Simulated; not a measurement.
# IrCe2In8, r2SCAN: a self-consistent calculation at fixed positions

Program: an electronic-structure code (development build), plane waves with its own PAW datasets. The cell is a slab in vacuum. It was generated, and needn't be a real material.

## Input

Lengths are in Å, energies in eV and positions fractional. Keys for the starting density, mixing and convergence are left out.

```yaml
crystal:
  lattice:
    - [11.933652, 0.0, 0.0]
    - [-0.043363, 4.4735, 0.0]
    - [0.0, 0.0, 19.38671481]
  atoms:
    - { symbol: Ir, position: [0.520052, 0.931506, 0.44236115] }
    - { symbol: Ce, position: [0.805296, 0.031193, 0.45707616] }
    - { symbol: Ce, position: [0.192847, 0.942092, 0.45557164] }
    - { symbol: In, position: [0.99795, 0.464346, 0.44438056] }
    - { symbol: In, position: [0.992563, 0.005906, 0.54634694] }
    - { symbol: In, position: [0.59603, 0.982885, 0.55370176] }
    - { symbol: In, position: [0.610867, 0.439911, 0.46158079] }
    - { symbol: In, position: [0.365546, 0.983761, 0.54991994] }
    - { symbol: In, position: [0.381093, 0.499398, 0.43844458] }
    - { symbol: In, position: [0.806206, 0.541722, 0.56155542] }
    - { symbol: In, position: [0.212639, 0.413482, 0.55325915] }
kpoints:
  mp_grid: { grid: [2, 4, 1], shift: [0.0, 0.0, 0.0] }
magnetization:
  spin_polarized: false
scf:
  occupations: { method: gaussian, width: 0.0696 }
  lower_state_search: standard
hamiltonian:
  pseudopotentials: { kind: paw }
  xc: r2scan
efield:
  axis: 3
  dipole_correction: true
basis:
  ecutwfc: 500
```

## Result

- Free energy: -70017.0577 eV per cell, -6365.1871 eV per atom (its zero depends on the PAW datasets)
- Energy extrapolated to zero smearing: -70017.0388 eV per cell
- Valence electrons: 145
- k-points at the start of the run: 6
- Spin: not polarised

Electrons near each atom are the smooth valence density's integral over a sphere (radii in Å: Ir 1.40, Ce 1.40, In 1.40). The spheres may overlap, only waves up to 11 Å⁻¹ are summed, and the values aren't ionic charges.

| Atom | Electrons |
|---|---|
| Ir 1 | 16.31 |
| Ce 2 | 9.46 |
| Ce 3 | 9.51 |
| In 4 | 11.58 |
| In 5 | 11.58 |
| In 6 | 11.78 |
| In 7 | 11.88 |
| In 8 | 11.68 |
| In 9 | 11.67 |
| In 10 | 11.48 |
| In 11 | 11.60 |

Long-wave Fourier components of the smooth valence density, as its integral over the cell times exp(-iG·r), in electrons:

| h k l | d, Å | Re | Im |
|---|---|---|---|
| 0 0 1 | 19.387 | -135 | -3.62 |
| 1 0 0 | 11.933 | -13.8 | -0.30 |
| 1 0 1 | 10.162 | 12.0 | 5.51 |
| 1 0 -1 | 10.162 | 13.3 | -5.15 |
| 0 0 2 | 9.693 | 107 | 6.35 |
| 1 0 2 | 7.524 | -8.86 | -9.52 |
| 1 0 -2 | 7.524 | -10.4 | 9.79 |
| 0 0 3 | 6.462 | -69.4 | -7.65 |
| 2 0 0 | 5.966 | 9.88 | 0.41 |
| 2 0 1 | 5.703 | -10.2 | -8.28 |
| 2 0 -1 | 5.703 | -8.04 | 8.45 |
| 1 0 3 | 5.683 | 5.40 | 11.7 |
| 1 0 -3 | 5.683 | 5.50 | -12.8 |
| 2 0 2 | 5.081 | 9.21 | 13.5 |

This state isn't known to be the ground state.
